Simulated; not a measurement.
# Ni2C2O6, a composed functional +U: a self-consistent calculation at fixed positions

Program: an electronic-structure code (development build), plane waves with its own PAW datasets. The cell is a known structure type with other elements put in, at an estimated volume. It was generated, and needn't be a real material.

## Input

Lengths are in Å, energies in eV and positions fractional. Keys for the starting density, mixing and convergence are left out.

```yaml
crystal:
  lattice:
    - [4.39261584, 0.0, 0.0]
    - [-2.19630792, 3.80411747, 0.0]
    - [-2.19630792, 1.26803612, 4.27395093]
  atoms:
    - { symbol: Ni, position: [0.0, 0.0, 0.0] }
    - { symbol: Ni, position: [0.5, 0.5, 0.5] }
    - { symbol: C, position: [0.25, 0.75, 0.75] }
    - { symbol: C, position: [0.75, 0.25, 0.25] }
    - { symbol: O, position: [0.5375, 0.75, 0.75] }
    - { symbol: O, position: [0.25, 0.0375, 0.75] }
    - { symbol: O, position: [0.9625, 0.4625, 0.75] }
    - { symbol: O, position: [0.4625, 0.25, 0.25] }
    - { symbol: O, position: [0.75, 0.9625, 0.25] }
    - { symbol: O, position: [0.0375, 0.5375, 0.25] }
kpoints:
  mp_grid: { grid: [5, 5, 4], shift: [0.0, 0.0, 0.0] }
magnetization:
  spin_polarized: false
scf:
  occupations: { method: methfessel_paxton, width: 0.2198 }
  lower_state_search: "off"
hamiltonian:
  pseudopotentials: { kind: paw }
  xc: { exchange: slater, correlation: pbe }
  hubbard:
    projectors: all-electron-ortho-atomic
    sites: [{ species: Ni, l: d, u_eff: 4.42 }]
basis:
  ecutwfc: 420
```

## Result

- Free energy: -15237.6913 eV per cell, -1523.7691 eV per atom (its zero depends on the PAW datasets)
- Energy extrapolated to zero smearing: -15237.6931 eV per cell
- Valence electrons: 80
- k-points at the start of the run: 33
- Spin: not polarised

Electrons near each atom are the smooth valence density's integral over a sphere (radii in Å: Ni 1.38, C 1.06, O 0.95). The spheres may overlap, only waves up to 11 Å⁻¹ are summed, and the values aren't ionic charges.

| Atom | Electrons |
|---|---|
| Ni 1 | 18.99 |
| Ni 2 | 18.99 |
| C 3 | 6.28 |
| C 4 | 6.28 |
| O 5 | 6.02 |
| O 6 | 6.02 |
| O 7 | 6.02 |
| O 8 | 6.02 |
| O 9 | 6.02 |
| O 10 | 6.02 |

Eigenvalues of the Hubbard occupation matrices (for one spin):

- Ni 1 3d: 0.66 0.66 0.98 0.98 0.98
- Ni 2 3d: 0.66 0.66 0.98 0.98 0.98

Long-wave Fourier components of the smooth valence density, as its integral over the cell times exp(-iG·r), in electrons:

| h k l | d, Å | Re | Im |
|---|---|---|---|
| 0 1 1 | 3.272 | 18.8 | 0.00 |
| 1 -1 0 | 3.272 | 18.8 | 0.00 |
| 1 0 -1 | 3.272 | 18.8 | 0.00 |
| 0 1 -1 | 2.451 | 31.4 | 0.00 |
| 1 0 1 | 2.451 | 31.4 | 0.00 |
| 1 -1 -2 | 2.451 | 31.4 | 0.00 |
| 1 1 0 | 2.196 | 16.1 | 0.00 |
| 1 -2 -1 | 2.196 | 16.1 | 0.00 |
| 2 -1 -1 | 2.196 | 16.1 | 0.00 |
| 0 0 2 | 2.137 | 0.06 | 0.00 |
| 1 1 1 | 1.954 | 13.9 | 0.00 |
| 1 1 -1 | 1.954 | -13.9 | 0.00 |
| 1 -2 0 | 1.954 | 13.9 | 0.00 |
| 1 -2 -2 | 1.954 | -13.9 | 0.00 |

This state isn't known to be the ground state.
